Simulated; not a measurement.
# Ca4B4Ge4, a composed functional: a self-consistent calculation at fixed positions

Program: an electronic-structure code (development build), plane waves with its own PAW datasets. The cell is a known structure type with other elements put in, then strained and with its atoms displaced. It was generated, and needn't be a real material.

## Input

Lengths are in Å, energies in eV and positions fractional. Keys for the starting density, mixing and convergence are left out.

```yaml
crystal:
  lattice:
    - [3.893707, -0.023783, -0.005865]
    - [-1.96745, 3.28831, -0.020812]
    - [-0.024036, -0.112363, 15.812689]
  atoms:
    - { symbol: Ca, position: [0.998083, 0.000408, 0.250666] }
    - { symbol: Ca, position: [0.020718, 0.990117, 0.737528] }
    - { symbol: B, position: [0.283179, 0.612918, 0.141815] }
    - { symbol: B, position: [0.659027, 0.373884, 0.641343] }
    - { symbol: B, position: [0.327918, 0.671047, 0.349867] }
    - { symbol: B, position: [0.768378, 0.375253, 0.856249] }
    - { symbol: Ge, position: [0.341219, 0.671552, 0.606051] }
    - { symbol: Ge, position: [0.648366, 0.313122, 0.113797] }
    - { symbol: Ge, position: [0.388388, 0.672369, 0.875598] }
    - { symbol: Ge, position: [0.719131, 0.351745, 0.387283] }
    - { symbol: Ca, position: [0.951985, 0.972008, 0.001584] }
    - { symbol: Ca, position: [0.97648, 0.033443, 0.503941] }
kpoints:
  mp_grid: { grid: [5, 6, 2], shift: [0.5, 0.5, 0.5] }
magnetization:
  spin_polarized: false
scf:
  occupations: { method: gaussian, width: 0.0674 }
  lower_state_search: "off"
hamiltonian:
  pseudopotentials: { kind: paw }
  xc: { exchange: r2scan, correlation: pbe }
basis:
  ecutwfc: 500
```

## Result

- Free energy: -25123.8722 eV per cell, -2093.6560 eV per atom (its zero depends on the PAW datasets)
- Energy extrapolated to zero smearing: -25123.8697 eV per cell
- Valence electrons: 108
- k-points at the start of the run: 30
- Spin: not polarised

Electrons near each atom are the smooth valence density's integral over a sphere (radii in Å: Ca 1.40, B 1.15, Ge 1.40). The spheres may overlap, only waves up to 11 Å⁻¹ are summed, and the values aren't ionic charges.

| Atom | Electrons |
|---|---|
| Ca 1 | 8.60 |
| Ca 2 | 8.61 |
| B 3 | 2.58 |
| B 4 | 2.63 |
| B 5 | 2.56 |
| B 6 | 2.58 |
| Ge 7 | 13.28 |
| Ge 8 | 13.23 |
| Ge 9 | 13.21 |
| Ge 10 | 13.20 |
| Ca 11 | 8.58 |
| Ca 12 | 8.69 |

Long-wave Fourier components of the smooth valence density, as its integral over the cell times exp(-iG·r), in electrons:

| h k l | d, Å | Re | Im |
|---|---|---|---|
| 0 0 1 | 15.811 | -1.84 | 0.26 |
| 0 0 2 | 7.906 | 4.55 | -1.70 |
| 0 0 3 | 5.271 | -1.58 | 0.05 |
| 0 0 4 | 3.953 | -21.4 | -4.00 |
| 1 -1 0 | 3.365 | 1.10 | 4.64 |
| 1 0 0 | 3.329 | 0.47 | 5.08 |
| 1 -1 1 | 3.295 | -14.8 | 1.67 |
| 1 -1 -1 | 3.289 | 20.7 | -4.92 |
| 0 1 0 | 3.276 | -0.14 | 0.73 |
| 1 0 -1 | 3.264 | -22.0 | 4.89 |
| 1 0 1 | 3.251 | 13.7 | -1.66 |
| 0 1 -1 | 3.217 | 21.1 | 0.50 |
| 0 1 1 | 3.199 | -18.5 | 0.57 |
| 0 0 5 | 3.162 | 0.03 | -0.72 |

This state isn't known to be the ground state.
